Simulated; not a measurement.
# B6Co9Hf3, PBE: a self-consistent calculation at fixed positions

Program: an electronic-structure code (development build), plane waves with its own PAW datasets. The cell is a slab in vacuum. It was generated, and needn't be a real material.

## Input

Lengths are in Å, energies in eV and positions fractional. Keys for the starting density, mixing and convergence are left out.

```yaml
crystal:
  lattice:
    - [4.917984, 0.0, 0.0]
    - [2.27536, -5.299086, 0.0]
    - [0.0, 0.0, 18.726434]
  atoms:
    - { symbol: B, position: [0.43082, 0.076281, 0.096429] }
    - { symbol: B, position: [0.576628, 0.7471, 0.230278] }
    - { symbol: B, position: [0.726798, 0.425187, 0.359597] }
    - { symbol: B, position: [0.684211, 0.640876, 0.010701] }
    - { symbol: B, position: [0.829018, 0.302162, 0.144582] }
    - { symbol: B, position: [0.957939, 0.968745, 0.273378] }
    - { symbol: Co, position: [0.562835, 0.353593, 0.054419] }
    - { symbol: Co, position: [0.691944, 0.040307, 0.185588] }
    - { symbol: Co, position: [0.843052, 0.692272, 0.314878] }
    - { symbol: Co, position: [0.063029, 0.350809, 0.055368] }
    - { symbol: Co, position: [0.190001, 0.035713, 0.184021] }
    - { symbol: Co, position: [0.331639, 0.697233, 0.315296] }
    - { symbol: Co, position: [0.631562, 0.694105, 0.118729] }
    - { symbol: Co, position: [0.778206, 0.355035, 0.252042] }
    - { symbol: Co, position: [0.892289, 0.032743, 0.381041] }
    - { symbol: Hf, position: [0.048839, 0.872624, 0.055943] }
    - { symbol: Hf, position: [0.193028, 0.522644, 0.184033] }
    - { symbol: Hf, position: [0.322914, 0.201017, 0.315091] }
kpoints:
  mp_grid: { grid: [4, 4, 1], shift: [0.0, 0.5, 0.0] }
magnetization:
  spin_polarized: false
scf:
  occupations: { method: fermi_dirac }
  lower_state_search: "off"
hamiltonian:
  pseudopotentials: { kind: paw }
  xc: pbe
basis:
  ecutwfc: 420
```

## Result

- Free energy: -94234.5224 eV per cell, -5235.2512 eV per atom (its zero depends on the PAW datasets)
- Energy extrapolated to zero smearing: -94234.2932 eV per cell
- Valence electrons: 249
- k-points at the start of the run: 8
- Spin: not polarised

Electrons near each atom are the smooth valence density's integral over a sphere (radii in Å: B 1.15, Co 1.39, Hf 1.40). The spheres may overlap, only waves up to 11 Å⁻¹ are summed, and the values aren't ionic charges.

| Atom | Electrons |
|---|---|
| B 1 | 2.96 |
| B 2 | 3.00 |
| B 3 | 2.72 |
| B 4 | 2.52 |
| B 5 | 3.15 |
| B 6 | 3.09 |
| Co 7 | 16.99 |
| Co 8 | 17.49 |
| Co 9 | 17.30 |
| Co 10 | 17.08 |
| Co 11 | 17.47 |
| Co 12 | 17.12 |
| Co 13 | 17.40 |
| Co 14 | 17.51 |
| Co 15 | 16.63 |
| Hf 16 | 23.75 |
| Hf 17 | 23.88 |
| Hf 18 | 23.78 |

Long-wave Fourier components of the smooth valence density, as its integral over the cell times exp(-iG·r), in electrons:

| h k l | d, Å | Re | Im |
|---|---|---|---|
| 0 0 1 | 18.726 | 61.0 | -181 |
| 0 0 2 | 9.363 | -51.1 | -39.5 |
| 0 0 3 | 6.242 | 29.8 | -20.2 |
| 0 1 0 | 5.299 | 1.24 | -5.70 |
| 0 1 1 | 5.099 | -16.4 | -0.51 |
| 0 1 -1 | 5.099 | -7.81 | 1.75 |
| 0 0 4 | 4.682 | -12.5 | -53.4 |
| 0 1 2 | 4.612 | 4.56 | 13.6 |
| 0 1 -2 | 4.612 | -0.06 | -7.50 |
| 1 0 0 | 4.519 | 21.4 | -4.77 |
| 1 1 0 | 4.401 | 10.6 | 10.9 |
| 1 0 1 | 4.393 | 1.56 | -13.6 |
| 1 0 -1 | 4.393 | 13.3 | 5.17 |
| 1 1 1 | 4.284 | 13.4 | 0.02 |

This state isn't known to be the ground state.
